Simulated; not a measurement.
# Mn2F4, PBE +U: a self-consistent calculation at fixed positions

Program: an electronic-structure code (development build), plane waves with its own PAW datasets. The cell is a known structure type with other elements put in, at an estimated volume. It was generated, and needn't be a real material.

## Input

Lengths are in Å, energies in eV and positions fractional. Keys for the starting density, mixing and convergence are left out.

```yaml
crystal:
  lattice:
    - [4.93491304, 0.0, 0.0]
    - [0.0, 4.93491304, 0.0]
    - [0.0, 0.0, 3.24397336]
  atoms:
    - { symbol: Mn, position: [0.0, 0.0, 0.0], spin: 4.5 }
    - { symbol: Mn, position: [0.5, 0.5, 0.5], spin: -4.5 }
    - { symbol: F, position: [0.304, 0.304, 0.0] }
    - { symbol: F, position: [0.696, 0.696, 0.0] }
    - { symbol: F, position: [0.804, 0.196, 0.5] }
    - { symbol: F, position: [0.196, 0.804, 0.5] }
kpoints:
  mp_grid: { grid: [4, 4, 6], shift: [0.0, 0.0, 0.5] }
magnetization:
  spin_polarized: true
scf:
  occupations: { method: fermi_dirac, width: 0.0238 }
hamiltonian:
  pseudopotentials: { kind: paw }
  xc: pbe
  hubbard:
    sites: [{ species: Mn, l: d, u_eff: 6.14 }]
    projectors: all-electron-ortho-atomic
basis:
  ecutwfc: 420
```

## Result

- Free energy: -11032.6682 eV per cell, -1838.7780 eV per atom (its zero depends on the PAW datasets)
- Energy extrapolated to zero smearing: -11032.6682 eV per cell
- Valence electrons: 58
- k-points at the start of the run: 21
- Spin: collinear
- Total spin moment of the cell: about 0.0 μB

Electrons near each atom are the smooth valence density's integral over a sphere (radii in Å: Mn 1.40, F 0.96). The spheres may overlap, only waves up to 11 Å⁻¹ are summed, and the values aren't ionic charges. The spin moments are the program's own, from other spheres that don't overlap.

| Atom | Electrons | Spin moment, μB |
|---|---|---|
| Mn 1 | 14.07 | 4.27 |
| Mn 2 | 14.07 | -4.27 |
| F 3 | 6.75 | -0.02 |
| F 4 | 6.75 | -0.02 |
| F 5 | 6.75 | 0.02 |
| F 6 | 6.75 | 0.02 |

Long-wave Fourier components of the smooth valence density, as its integral over the cell times exp(-iG·r), in electrons:

| h k l | d, Å | Re | Im |
|---|---|---|---|
| 1 1 0 | 3.490 | 24.7 | 0.00 |
| 1 -1 0 | 3.490 | 24.7 | 0.00 |
| 0 1 1 | 2.711 | 12.5 | 0.00 |
| 0 1 -1 | 2.711 | 12.5 | 0.00 |
| 1 0 1 | 2.711 | 12.5 | 0.00 |
| 1 0 -1 | 2.711 | 12.5 | 0.00 |
| 0 2 0 | 2.467 | 3.15 | 0.00 |
| 2 0 0 | 2.467 | 3.15 | 0.00 |
| 1 1 1 | 2.376 | -16.8 | 0.00 |
| 1 1 -1 | 2.376 | -16.8 | 0.00 |
| 1 -1 1 | 2.376 | 16.8 | 0.00 |
| 1 -1 -1 | 2.376 | 16.8 | 0.00 |
| 1 2 0 | 2.207 | 10.5 | 0.00 |
| 1 -2 0 | 2.207 | -10.5 | 0.00 |

This state isn't known to be the ground state.
